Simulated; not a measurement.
# Zn5Ni5PbSe, PBE: a self-consistent calculation at fixed positions

Program: an electronic-structure code (development build), plane waves with its own PAW datasets. The cell is a stack of two films. It was generated, and needn't be a real material.

## Input

Lengths are in Å, energies in eV and positions fractional. Keys for the starting density, mixing and convergence are left out.

```yaml
crystal:
  lattice:
    - [4.16553, 0.016201, 0.015379]
    - [2.068734, -3.528299, -0.042999]
    - [0.069449, 0.264312, 17.527752]
  atoms:
    - { symbol: Zn, position: [0.734197, 0.162014, 0.053645] }
    - { symbol: Zn, position: [0.439535, 0.796067, 0.205806] }
    - { symbol: Zn, position: [0.112867, 0.518315, 0.351948] }
    - { symbol: Zn, position: [0.694055, 0.224822, 0.508017] }
    - { symbol: Zn, position: [0.440639, 0.796938, 0.665589] }
    - { symbol: Ni, position: [0.392708, 0.831446, 0.09059] }
    - { symbol: Ni, position: [0.04522, 0.51112, 0.244587] }
    - { symbol: Ni, position: [0.687842, 0.15481, 0.392537] }
    - { symbol: Ni, position: [0.414445, 0.799285, 0.54693] }
    - { symbol: Ni, position: [0.039541, 0.525554, 0.690771] }
    - { symbol: Pb, position: [0.642447, 0.687764, 0.832824] }
    - { symbol: Se, position: [0.316844, 0.368772, 0.94184] }
kpoints:
  mp_grid: { grid: [5, 5, 1], shift: [0.0, 0.0, 0.5] }
magnetization:
  spin_polarized: false
scf:
  occupations: { method: fermi_dirac }
  lower_state_search: "off"
hamiltonian:
  pseudopotentials: { kind: paw }
  xc: pbe
basis:
  ecutwfc: 420
```

## Result

- Free energy: -63158.9775 eV per cell, -5263.2481 eV per atom (its zero depends on the PAW datasets)
- Energy extrapolated to zero smearing: -63158.8591 eV per cell
- Valence electrons: 180
- k-points at the start of the run: 13
- Spin: not polarised

Electrons near each atom are the smooth valence density's integral over a sphere (radii in Å: Zn 1.40, Ni 1.38, Pb 1.40, Se 1.40). The spheres may overlap, only waves up to 11 Å⁻¹ are summed, and the values aren't ionic charges.

| Atom | Electrons |
|---|---|
| Zn 1 | 11.17 |
| Zn 2 | 11.54 |
| Zn 3 | 11.91 |
| Zn 4 | 11.67 |
| Zn 5 | 11.61 |
| Ni 6 | 17.60 |
| Ni 7 | 17.79 |
| Ni 8 | 17.63 |
| Ni 9 | 17.60 |
| Ni 10 | 17.34 |
| Pb 11 | 11.88 |
| Se 12 | 14.87 |

Long-wave Fourier components of the smooth valence density, as its integral over the cell times exp(-iG·r), in electrons:

| h k l | d, Å | Re | Im |
|---|---|---|---|
| 0 0 1 | 17.522 | -10.8 | -13.3 |
| 0 0 2 | 8.761 | 2.01 | -13.6 |
| 0 0 3 | 5.841 | 10.7 | -0.39 |
| 0 0 4 | 4.380 | -2.28 | 2.69 |
| 1 0 0 | 3.601 | -26.0 | -9.88 |
| 1 1 0 | 3.577 | -11.8 | -3.66 |
| 1 0 1 | 3.542 | -4.65 | -18.3 |
| 0 1 0 | 3.535 | -18.2 | 19.0 |
| 1 0 -1 | 3.512 | -5.38 | -6.58 |
| 1 1 -1 | 3.510 | -19.4 | 1.99 |
| 0 0 5 | 3.504 | -16.0 | -7.99 |
| 1 1 1 | 3.499 | 5.31 | -11.2 |
| 0 1 -1 | 3.485 | 8.81 | 7.53 |
| 0 1 1 | 3.446 | -11.1 | -5.92 |

This state isn't known to be the ground state.
